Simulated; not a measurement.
# Sr, r2SCAN: a self-consistent calculation at fixed positions

Program: an electronic-structure code (development build), plane waves with its own PAW datasets. The cell is a known structure type with other elements put in, at an estimated volume. It was generated, and needn't be a real material.

## Input

Lengths are in Å, energies in eV and positions fractional. Keys for the starting density, mixing and convergence are left out.

```yaml
crystal:
  lattice:
    - [-5.418161, 0.0, 0.0]
    - [0.0, 0.0, 3.716668]
    - [0.0, 3.469524, 1.858334]
  atoms:
    - { symbol: Sr, position: [0.0, 0.0, 0.0] }
kpoints:
  mp_grid: { grid: [4, 6, 5], shift: [0.0, 0.5, 0.0] }
magnetization:
  spin_polarized: false
scf:
  occupations: { method: fermi_dirac, width: 0.0341 }
  lower_state_search: "off"
hamiltonian:
  pseudopotentials: { kind: paw }
  xc: r2scan
basis:
  ecutwfc: 500
```

## Result

- Free energy: -3554.4399 eV per cell, -3554.4399 eV per atom (its zero depends on the PAW datasets)
- Energy extrapolated to zero smearing: -3554.4371 eV per cell
- Valence electrons: 10
- k-points at the start of the run: 45
- Spin: not polarised

Electrons near each atom are the smooth valence density's integral over a sphere (radii in Å: Sr 1.40). The spheres may overlap, only waves up to 11 Å⁻¹ are summed, and the values aren't ionic charges.

| Atom | Electrons |
|---|---|
| Sr 1 | 7.98 |

Long-wave Fourier components of the smooth valence density, as its integral over the cell times exp(-iG·r), in electrons:

| h k l | d, Å | Re | Im |
|---|---|---|---|
| 1 0 0 | 5.418 | 7.39 | 0.00 |
| 0 0 1 | 3.470 | 5.17 | 0.00 |
| 0 1 0 | 3.276 | 4.93 | 0.00 |
| 0 1 1 | 3.276 | 4.94 | 0.00 |
| 1 0 1 | 2.922 | 4.45 | 0.00 |
| 1 0 -1 | 2.922 | 4.45 | 0.00 |
| 1 1 0 | 2.804 | 4.23 | 0.00 |
| 1 1 1 | 2.804 | 4.24 | 0.00 |
| 1 -1 0 | 2.804 | 4.23 | 0.00 |
| 1 -1 -1 | 2.804 | 4.24 | 0.00 |
| 2 0 0 | 2.709 | 4.27 | 0.00 |
| 2 0 1 | 2.135 | 2.75 | 0.00 |
| 2 0 -1 | 2.135 | 2.75 | 0.00 |
| 2 1 0 | 2.088 | 2.60 | 0.00 |

This state isn't known to be the ground state.
